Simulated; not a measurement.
# Mo4Li4S8, PBE: a self-consistent calculation at fixed positions

Program: an electronic-structure code (development build), plane waves with its own PAW datasets. The cell is a slab in vacuum. It was generated, and needn't be a real material.

## Input

Lengths are in Å, energies in eV and positions fractional. Keys for the starting density, mixing and convergence are left out.

```yaml
crystal:
  lattice:
    - [6.532997, 0.0, 0.0]
    - [-2.839644, 8.800445, 0.0]
    - [0.0, 0.0, 16.754499]
  atoms:
    - { symbol: Mo, position: [0.412058, 0.177977, 0.219824] }
    - { symbol: Mo, position: [0.911101, 0.138299, 0.192103] }
    - { symbol: Li, position: [0.924088, 0.653482, 0.197167] }
    - { symbol: Li, position: [0.422929, 0.648807, 0.180031] }
    - { symbol: Mo, position: [0.8528, 0.43831, 0.052622] }
    - { symbol: Mo, position: [0.251499, 0.342502, 0.080968] }
    - { symbol: S, position: [0.578167, 0.49571, 0.157269] }
    - { symbol: S, position: [0.753941, 0.817369, 0.224436] }
    - { symbol: S, position: [0.964905, 0.695613, 0.055372] }
    - { symbol: S, position: [0.15452, 0.083657, 0.063012] }
    - { symbol: S, position: [0.981135, 0.469281, 0.183637] }
    - { symbol: S, position: [0.358832, 0.840824, 0.226453] }
    - { symbol: S, position: [0.385141, 0.66124, 0.046269] }
    - { symbol: S, position: [0.707233, 0.111634, 0.076896] }
    - { symbol: Li, position: [0.207564, 0.871076, 0.068855] }
    - { symbol: Li, position: [0.835812, 0.928538, 0.062701] }
kpoints:
  mp_grid: { grid: [3, 2, 1], shift: [0.5, 0.5, 0.0] }
magnetization:
  spin_polarized: false
scf:
  occupations: { method: fermi_dirac }
  lower_state_search: "off"
hamiltonian:
  pseudopotentials: { kind: paw }
  xc: pbe
basis:
  ecutwfc: 420
```

## Result

- Free energy: -27851.4421 eV per cell, -1740.7151 eV per atom (its zero depends on the PAW datasets)
- Energy extrapolated to zero smearing: -27851.1144 eV per cell
- Valence electrons: 116
- k-points at the start of the run: 3
- Spin: not polarised

Electrons near each atom are the smooth valence density's integral over a sphere (radii in Å: Mo 1.40, Li 1.40, S 1.32). The spheres may overlap, only waves up to 11 Å⁻¹ are summed, and the values aren't ionic charges.

| Atom | Electrons |
|---|---|
| Mo 1 | 12.02 |
| Mo 2 | 12.25 |
| Li 3 | 3.81 |
| Li 4 | 3.80 |
| Mo 5 | 12.49 |
| Mo 6 | 12.36 |
| S 7 | 5.32 |
| S 8 | 5.12 |
| S 9 | 5.45 |
| S 10 | 5.44 |
| S 11 | 5.38 |
| S 12 | 5.07 |
| S 13 | 5.10 |
| S 14 | 5.32 |
| Li 15 | 3.62 |
| Li 16 | 3.26 |

Long-wave Fourier components of the smooth valence density, as the integral over the cell of the density times exp(-iG·r), in electrons:

| h k l | d, Å | Re | Im |
|---|---|---|---|
| 0 0 1 | 16.755 | 68.9 | -75.5 |
| 0 1 0 | 8.800 | -5.27 | -17.2 |
| 0 0 2 | 8.377 | -5.36 | -66.8 |
| 0 1 1 | 7.791 | -24.0 | -13.0 |
| 0 1 -1 | 7.791 | 1.57 | -7.55 |
| 1 0 0 | 6.217 | 9.06 | -0.26 |
| 0 1 2 | 6.068 | -28.9 | 10.3 |
| 0 1 -2 | 6.068 | -1.72 | -4.57 |
| 1 -1 0 | 6.024 | 1.49 | 0.77 |
| 1 0 1 | 5.829 | 11.7 | -2.31 |
| 1 0 -1 | 5.829 | 10.7 | 0.84 |
| 1 -1 1 | 5.669 | 1.31 | -1.33 |
| 1 -1 -1 | 5.669 | -0.69 | 3.83 |
| 0 0 3 | 5.585 | -18.4 | -16.8 |

This state isn't known to be the ground state.
